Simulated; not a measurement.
# I6PdCu2, PBE: a self-consistent calculation at fixed positions

Program: an electronic-structure code (development build), plane waves with its own PAW datasets. The cell is a known structure type with other elements put in, then strained and with its atoms displaced. It was generated, and needn't be a real material.

## Input

Lengths are in Å, energies in eV and positions fractional. Keys for the starting density, mixing and convergence are left out.

```yaml
crystal:
  lattice:
    - [0.003157, 5.356371, 5.358603]
    - [5.355407, 0.00455, 5.35721]
    - [5.352257, 5.351829, 0.007699]
  atoms:
    - { symbol: I, position: [0.718411, 0.249808, 0.214368] }
    - { symbol: I, position: [0.184083, 0.718073, 0.331979] }
    - { symbol: I, position: [0.220066, 0.771209, 0.781765] }
    - { symbol: I, position: [0.755738, 0.226144, 0.738945] }
    - { symbol: I, position: [0.229397, 0.268309, 0.779212] }
    - { symbol: I, position: [0.72462, 0.820735, 0.221097] }
    - { symbol: Pd, position: [0.004866, 0.991861, 0.970577] }
    - { symbol: Cu, position: [0.222902, 0.241672, 0.279567] }
    - { symbol: Cu, position: [0.754036, 0.71388, 0.746962] }
kpoints:
  mp_grid: { grid: [3, 3, 3], shift: [0.5, 0.5, 0.5] }
magnetization:
  spin_polarized: false
scf:
  occupations: { method: fermi_dirac }
  lower_state_search: "off"
hamiltonian:
  pseudopotentials: { kind: paw }
  xc: pbe
basis:
  ecutwfc: 420
```

## Result

- Free energy: -65294.8871 eV per cell, -7254.9875 eV per atom (its zero depends on the PAW datasets)
- Energy extrapolated to zero smearing: -65294.8205 eV per cell
- Valence electrons: 158
- k-points at the start of the run: 14
- Spin: not polarised

Electrons near each atom are the smooth valence density's integral over a sphere (radii in Å: I 1.40, Pd 1.40, Cu 1.40). The spheres may overlap, only waves up to 11 Å⁻¹ are summed, and the values aren't ionic charges.

| Atom | Electrons |
|---|---|
| I 1 | 15.04 |
| I 2 | 15.01 |
| I 3 | 15.36 |
| I 4 | 15.06 |
| I 5 | 15.04 |
| I 6 | 15.12 |
| Pd 7 | 17.83 |
| Cu 8 | 17.75 |
| Cu 9 | 17.76 |

Long-wave Fourier components of the smooth valence density, as its integral over the cell times exp(-iG·r), in electrons:

| h k l | d, Å | Re | Im |
|---|---|---|---|
| 1 1 1 | 6.187 | 24.9 | 4.74 |
| 1 0 0 | 6.182 | 25.4 | 0.90 |
| 0 1 0 | 6.180 | 18.8 | -1.23 |
| 0 0 1 | 6.175 | 15.4 | 5.17 |
| 1 1 0 | 5.354 | 7.58 | 10.2 |
| 0 1 1 | 5.352 | 8.43 | -5.94 |
| 1 0 1 | 5.352 | 7.03 | 13.3 |
| 2 1 1 | 3.788 | 19.6 | 8.26 |
| 1 2 1 | 3.788 | 21.4 | 27.1 |
| 1 -1 0 | 3.784 | 19.1 | -0.08 |
| 1 1 2 | 3.784 | 23.1 | 2.04 |
| 1 0 -1 | 3.783 | 16.2 | 2.54 |
| 0 1 -1 | 3.782 | 25.0 | 0.69 |
| 2 2 1 | 3.231 | 18.4 | 6.77 |

This state isn't known to be the ground state.
